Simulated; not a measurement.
# F12Au4, PBE: a self-consistent calculation at fixed positions

Program: an electronic-structure code (development build), plane waves with its own PAW datasets. The cell is a known structure type with other elements put in, at an estimated volume. It was generated, and needn't be a real material.

## Input

Lengths are in Å, energies in eV and positions fractional. Keys for the starting density, mixing and convergence are left out.

```yaml
crystal:
  lattice:
    - [6.116849, 0.0, 0.0]
    - [0.0, 6.526329, 0.0]
    - [0.0, 0.0, 4.117345]
  atoms:
    - { symbol: F, position: [0.522, 0.25, 0.584] }
    - { symbol: F, position: [0.978, 0.75, 0.084] }
    - { symbol: F, position: [0.022, 0.25, 0.916] }
    - { symbol: F, position: [0.478, 0.75, 0.416] }
    - { symbol: Au, position: [0.368, 0.25, 0.061] }
    - { symbol: Au, position: [0.132, 0.75, 0.561] }
    - { symbol: Au, position: [0.868, 0.25, 0.439] }
    - { symbol: Au, position: [0.632, 0.75, 0.939] }
    - { symbol: F, position: [0.165, 0.066, 0.384] }
    - { symbol: F, position: [0.335, 0.934, 0.884] }
    - { symbol: F, position: [0.665, 0.434, 0.116] }
    - { symbol: F, position: [0.835, 0.566, 0.616] }
    - { symbol: F, position: [0.835, 0.934, 0.616] }
    - { symbol: F, position: [0.665, 0.066, 0.116] }
    - { symbol: F, position: [0.335, 0.566, 0.884] }
    - { symbol: F, position: [0.165, 0.434, 0.384] }
kpoints:
  mp_grid: { grid: [3, 3, 5], shift: [0.0, 0.0, 0.0] }
magnetization:
  spin_polarized: false
scf:
  occupations: { method: fermi_dirac, width: 0.1197 }
  lower_state_search: "off"
hamiltonian:
  pseudopotentials: { kind: paw }
  xc: pbe
basis:
  ecutwfc: 420
```

## Result

- Free energy: -62270.1741 eV per cell, -3891.8859 eV per atom (its zero depends on the PAW datasets)
- Energy extrapolated to zero smearing: -62269.7580 eV per cell
- Valence electrons: 160
- k-points at the start of the run: 12
- Spin: not polarised

Electrons near each atom are the smooth valence density's integral over a sphere (radii in Å: F 0.96, Au 1.40). The spheres may overlap, only waves up to 11 Å⁻¹ are summed, and the values aren't ionic charges.

| Atom | Electrons |
|---|---|
| F 1 | 6.65 |
| F 2 | 6.65 |
| F 3 | 6.65 |
| F 4 | 6.65 |
| Au 5 | 17.67 |
| Au 6 | 17.67 |
| Au 7 | 17.67 |
| Au 8 | 17.67 |
| F 9 | 6.68 |
| F 10 | 6.68 |
| F 11 | 6.68 |
| F 12 | 6.68 |
| F 13 | 6.68 |
| F 14 | 6.68 |
| F 15 | 6.68 |
| F 16 | 6.68 |

Long-wave Fourier components of the smooth valence density, as the integral over the cell of the density times exp(-iG·r), in electrons:

| h k l | d, Å | Re | Im |
|---|---|---|---|
| 0 1 1 | 3.482 | -19.9 | 0.00 |
| 0 1 -1 | 3.482 | 19.9 | 0.00 |
| 1 0 1 | 3.416 | -29.5 | 0.00 |
| 1 0 -1 | 3.416 | -29.5 | 0.00 |
| 0 2 0 | 3.263 | -41.3 | 0.00 |
| 2 0 0 | 3.058 | -4.11 | 0.00 |
| 1 1 1 | 3.026 | -23.1 | 0.00 |
| 1 1 -1 | 3.026 | -23.1 | 0.00 |
| 1 -1 1 | 3.026 | 23.1 | 0.00 |
| 1 -1 -1 | 3.026 | 23.1 | 0.00 |
| 2 1 0 | 2.769 | 22.6 | 0.00 |
| 2 -1 0 | 2.769 | -22.6 | 0.00 |
| 2 0 1 | 2.455 | -5.48 | 0.00 |
| 2 0 -1 | 2.455 | 5.48 | 0.00 |

This state isn't known to be the ground state.
